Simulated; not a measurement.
# Ge4LaBe4, PBE: a self-consistent calculation at fixed positions

Program: an electronic-structure code (development build), plane waves with its own PAW datasets. The cell is a crystal's, with a point defect. It was generated, and needn't be a real material.

## Input

Lengths are in Å, energies in eV and positions fractional. Keys for the starting density, mixing and convergence are left out.

```yaml
crystal:
  lattice:
    - [4.05491, 0.109795, 0.029826]
    - [0.109795, 4.306375, -0.011652]
    - [0.073601, -0.028752, 10.069262]
  atoms:
    - { symbol: Ge, position: [0.247234, 0.221104, 0.360156] }
    - { symbol: Ge, position: [0.761426, 0.737599, 0.63282] }
    - { symbol: La, position: [0.218731, 0.256195, 0.749995] }
    - { symbol: Be, position: [0.243988, 0.235407, 0.109706] }
    - { symbol: Be, position: [0.742911, 0.750013, 0.908835] }
    - { symbol: Ge, position: [0.773483, 0.247449, 0.994314] }
    - { symbol: Ge, position: [0.25156, 0.754777, 0.004184] }
    - { symbol: Be, position: [0.760389, 0.235198, 0.504555] }
    - { symbol: Be, position: [0.280039, 0.727381, 0.498507] }
kpoints:
  mp_grid: { grid: [5, 4, 2], shift: [0.5, 0.0, 0.5] }
magnetization:
  spin_polarized: false
scf:
  occupations: { method: fermi_dirac }
  lower_state_search: "off"
hamiltonian:
  pseudopotentials: { kind: paw }
  xc: pbe
basis:
  ecutwfc: 420
```

## Result

- Free energy: -23800.0876 eV per cell, -2644.4542 eV per atom (its zero depends on the PAW datasets)
- Energy extrapolated to zero smearing: -23800.0373 eV per cell
- Valence electrons: 75
- k-points at the start of the run: 20
- Spin: not polarised

Electrons near each atom are the smooth valence density's integral over a sphere (radii in Å: Ge 1.40, La 1.40, Be 1.31). The spheres may overlap, only waves up to 11 Å⁻¹ are summed, and the values aren't ionic charges.

| Atom | Electrons |
|---|---|
| Ge 1 | 12.73 |
| Ge 2 | 13.03 |
| La 3 | 8.23 |
| Be 4 | 1.86 |
| Be 5 | 2.07 |
| Ge 6 | 13.09 |
| Ge 7 | 13.07 |
| Be 8 | 1.66 |
| Be 9 | 1.63 |

Long-wave Fourier components of the smooth valence density, as its integral over the cell times exp(-iG·r), in electrons:

| h k l | d, Å | Re | Im |
|---|---|---|---|
| 0 0 1 | 10.068 | 8.57 | 9.44 |
| 0 0 2 | 5.034 | 16.4 | -0.04 |
| 0 1 0 | 4.302 | 1.48 | -6.12 |
| 1 0 0 | 4.051 | 3.61 | -5.89 |
| 0 1 -1 | 3.965 | 11.1 | 2.08 |
| 0 1 1 | 3.947 | -11.2 | -2.86 |
| 1 0 1 | 3.777 | -11.8 | 1.16 |
| 1 0 -1 | 3.739 | 13.6 | -1.95 |
| 0 0 3 | 3.356 | 35.8 | -3.08 |
| 0 1 -2 | 3.280 | -19.4 | 3.00 |
| 0 1 2 | 3.260 | 20.1 | 7.97 |
| 1 0 2 | 3.179 | 17.6 | 4.63 |
| 1 0 -2 | 3.133 | -16.8 | 5.48 |
| 1 1 0 | 3.030 | -3.85 | -4.43 |

This state isn't known to be the ground state.
